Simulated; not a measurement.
# RbF, PBE: a self-consistent calculation at fixed positions

Program: an electronic-structure code (development build), plane waves with its own PAW datasets. The system is an isolated atom, molecule or cluster in a periodic box.

## Input

Lengths are in Å, energies in eV and positions fractional. Keys for the starting density, mixing and convergence are left out.

```yaml
crystal:
  lattice:
    - [10.489793, 0.0, 0.0]
    - [0.0, 11.114854, 0.0]
    - [0.0, 0.0, 8.000647]
  atoms:
    - { symbol: Rb, position: [0.835943, 0.364889, 0.716055] }
    - { symbol: F, position: [0.075114, 0.538871, 0.809791] }
kpoints:
  mp_grid: { grid: [1, 1, 1], shift: [0.0, 0.0, 0.0] }
magnetization:
  spin_polarized: false
scf:
  occupations: { method: fermi_dirac }
  lower_state_search: "off"
hamiltonian:
  pseudopotentials: { kind: paw }
  xc: pbe
basis:
  ecutwfc: 420
```

## Result

- Free energy: -4075.2131 eV per cell, -2037.6065 eV per atom (its zero depends on the PAW datasets)
- Energy extrapolated to zero smearing: -4075.2095 eV per cell
- Valence electrons: 16
- k-points at the start of the run: 1
- Spin: not polarised

Electrons near each atom are the smooth valence density's integral over a sphere (radii in Å: Rb 1.40, F 0.96). The spheres may overlap, only waves up to 11 Å⁻¹ are summed, and the values aren't ionic charges.

| Atom | Electrons |
|---|---|
| Rb 1 | 7.40 |
| F 2 | 6.58 |

Long-wave Fourier components of the smooth valence density, as its integral over the cell times exp(-iG·r), in electrons:

| h k l | d, Å | Re | Im |
|---|---|---|---|
| 0 1 0 | 11.115 | -12.5 | -3.99 |
| 1 0 0 | 10.490 | 10.7 | 3.16 |
| 0 0 1 | 8.001 | 1.15 | 14.1 |
| 1 1 0 | 7.629 | -3.38 | -2.12 |
| 1 -1 0 | 7.629 | -14.4 | 0.34 |
| 0 1 1 | 6.493 | 1.97 | -9.31 |
| 0 1 -1 | 6.493 | -5.15 | 12.8 |
| 1 0 1 | 6.362 | -1.24 | 7.02 |
| 1 0 -1 | 6.362 | 4.44 | -11.9 |
| 0 2 0 | 5.557 | 5.34 | 3.37 |
| 1 1 1 | 5.521 | -0.46 | 0.06 |
| 1 1 -1 | 5.521 | -4.33 | 5.95 |
| 1 -1 1 | 5.521 | -1.39 | -11.9 |
| 1 -1 -1 | 5.521 | -0.82 | 13.6 |

This state isn't known to be the ground state.
